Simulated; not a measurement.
# Y2K2S4, a composed functional: a self-consistent calculation at fixed positions

Program: an electronic-structure code (development build), plane waves with its own PAW datasets. The cell is a known structure type with other elements put in, at an estimated volume, with no exact symmetry. It was generated, and needn't be a real material.

## Input

Lengths are in Å, energies in eV and positions fractional. Keys for the starting density, mixing and convergence are left out.

```yaml
crystal:
  lattice:
    - [6.01690274, 3.65834477, 0.10992717]
    - [-1.93595794, 3.53766127, -0.04263743]
    - [0.10352746, -2.38796959, 7.29903408]
  atoms:
    - { symbol: "Y", position: [0.250346, 0.701678, 0.507846] }
    - { symbol: "Y", position: [0.762994, 0.253525, 0.500229] }
    - { symbol: K, position: [0.990546, 0.989822, 0.002621] }
    - { symbol: K, position: [0.484796, 0.508997, 0.005095] }
    - { symbol: S, position: [0.110199, 0.361349, 0.705865] }
    - { symbol: S, position: [0.634988, 0.808868, 0.70429] }
    - { symbol: S, position: [0.349668, 0.087893, 0.287576] }
    - { symbol: S, position: [0.89379, 0.647241, 0.306136] }
kpoints:
  mp_grid: { grid: [3, 5, 3], shift: [0.0, 0.5, 0.0] }
magnetization:
  spin_polarized: false
scf:
  occupations: { method: fermi_dirac, width: 0.0634 }
  lower_state_search: "off"
hamiltonian:
  pseudopotentials: { kind: paw }
  xc:
    exchange: { pbe: { weight: 1.0, kappa: 0.786, mu: 0.1458 } }
    correlation: pbe
basis:
  ecutwfc: 420
```

## Result

- Free energy: -14204.5122 eV per cell, -1775.5640 eV per atom (its zero depends on the PAW datasets)
- Energy extrapolated to zero smearing: -14204.5122 eV per cell
- Valence electrons: 64
- k-points at the start of the run: 23
- Spin: not polarised

Electrons near each atom are the smooth valence density's integral over a sphere (radii in Å: Y 1.40, K 1.40, S 1.32). The spheres may overlap, only waves up to 11 Å⁻¹ are summed, and the values aren't ionic charges.

| Atom | Electrons |
|---|---|
| Y 1 | 8.83 |
| Y 2 | 8.86 |
| K 3 | 7.87 |
| K 4 | 7.86 |
| S 5 | 5.40 |
| S 6 | 5.37 |
| S 7 | 5.35 |
| S 8 | 5.40 |

Long-wave Fourier components of the smooth valence density, as the integral over the cell of the density times exp(-iG·r), in electrons:

| h k l | d, Å | Re | Im |
|---|---|---|---|
| 0 0 1 | 7.292 | -8.99 | 0.13 |
| 1 0 0 | 6.978 | 2.40 | -0.75 |
| 1 0 -1 | 5.397 | -0.21 | -0.36 |
| 1 0 1 | 4.748 | -2.41 | -0.69 |
| 0 1 -1 | 3.905 | 2.47 | 2.35 |
| 0 1 0 | 3.861 | -2.30 | 2.13 |
| 0 0 2 | 3.646 | 12.5 | -1.09 |
| 1 1 -1 | 3.522 | 2.11 | 0.38 |
| 2 0 0 | 3.489 | -0.82 | 2.61 |
| 1 0 -2 | 3.415 | 0.42 | -0.47 |
| 1 1 0 | 3.388 | 10.3 | -0.08 |
| 1 -1 0 | 3.369 | 1.00 | 2.57 |
| 2 0 -1 | 3.316 | 10.5 | 0.80 |
| 1 -1 1 | 3.304 | 10.1 | -0.13 |

This state isn't known to be the ground state.
